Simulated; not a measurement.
# Ca2W2O8, PBE: a self-consistent calculation at fixed positions

Program: an electronic-structure code (development build), plane waves with its own PAW datasets. The cell is disordered. It was generated, and needn't be a real material.

## Input

Lengths are in Å, energies in eV and positions fractional. Keys for the starting density, mixing and convergence are left out.

```yaml
crystal:
  lattice:
    - [4.828321, -1.408819, -1.813364]
    - [0.08772, 5.988805, -1.096774]
    - [4.033699, -1.292509, 4.662184]
  atoms:
    - { symbol: Ca, position: [0.025013, 0.807965, 0.131902] }
    - { symbol: Ca, position: [0.560717, 0.125747, 0.893604] }
    - { symbol: W, position: [0.832661, 0.318512, 0.296132] }
    - { symbol: W, position: [0.38143, 0.874919, 0.451657] }
    - { symbol: O, position: [0.786529, 0.522628, 0.84806] }
    - { symbol: O, position: [0.07178, 0.473575, 0.587928] }
    - { symbol: O, position: [0.611019, 0.784236, 0.012783] }
    - { symbol: O, position: [0.369794, 0.368347, 0.580671] }
    - { symbol: O, position: [0.381376, 0.522039, 0.002822] }
    - { symbol: O, position: [0.055977, 0.150195, 0.504665] }
    - { symbol: O, position: [0.618207, 0.535712, 0.155963] }
    - { symbol: O, position: [0.290259, 0.439904, 0.286708] }
kpoints:
  mp_grid: { grid: [4, 3, 3], shift: [0.5, 0.0, 0.5] }
magnetization:
  spin_polarized: false
scf:
  occupations: { method: fermi_dirac }
  lower_state_search: "off"
hamiltonian:
  pseudopotentials: { kind: paw }
  xc: pbe
basis:
  ecutwfc: 420
```

## Result

- Free energy: -28910.8237 eV per cell, -2409.2353 eV per atom (its zero depends on the PAW datasets)
- Energy extrapolated to zero smearing: -28910.6364 eV per cell
- Valence electrons: 96
- k-points at the start of the run: 18
- Spin: not polarised

Electrons near each atom are the smooth valence density's integral over a sphere (radii in Å: Ca 1.40, W 1.40, O 0.95). The spheres may overlap, only waves up to 11 Å⁻¹ are summed, and the values aren't ionic charges.

| Atom | Electrons |
|---|---|
| Ca 1 | 8.48 |
| Ca 2 | 8.44 |
| W 3 | 11.82 |
| W 4 | 11.80 |
| O 5 | 5.42 |
| O 6 | 5.38 |
| O 7 | 5.44 |
| O 8 | 5.32 |
| O 9 | 5.40 |
| O 10 | 5.40 |
| O 11 | 5.53 |
| O 12 | 5.46 |

Long-wave Fourier components of the smooth valence density, as its integral over the cell times exp(-iG·r), in electrons:

| h k l | d, Å | Re | Im |
|---|---|---|---|
| 0 1 0 | 5.743 | -14.0 | -3.84 |
| 0 0 1 | 5.588 | -1.25 | -15.2 |
| 1 0 0 | 4.931 | -7.99 | -0.80 |
| 0 1 -1 | 4.723 | -7.38 | 8.60 |
| 1 0 1 | 4.561 | -8.32 | 12.7 |
| 1 -1 1 | 4.227 | 12.2 | -9.05 |
| 1 -1 0 | 3.877 | -5.74 | 2.40 |
| 1 1 0 | 3.619 | 2.28 | -6.29 |
| 0 1 1 | 3.539 | -0.94 | 14.0 |
| 1 0 -1 | 3.191 | -9.05 | 19.2 |
| 1 1 1 | 3.149 | -3.49 | -2.25 |
| 1 -1 2 | 3.023 | 4.12 | -8.60 |
| 1 1 -1 | 2.937 | 7.92 | 21.7 |
| 0 2 -1 | 2.908 | -12.3 | -18.9 |

This state isn't known to be the ground state.
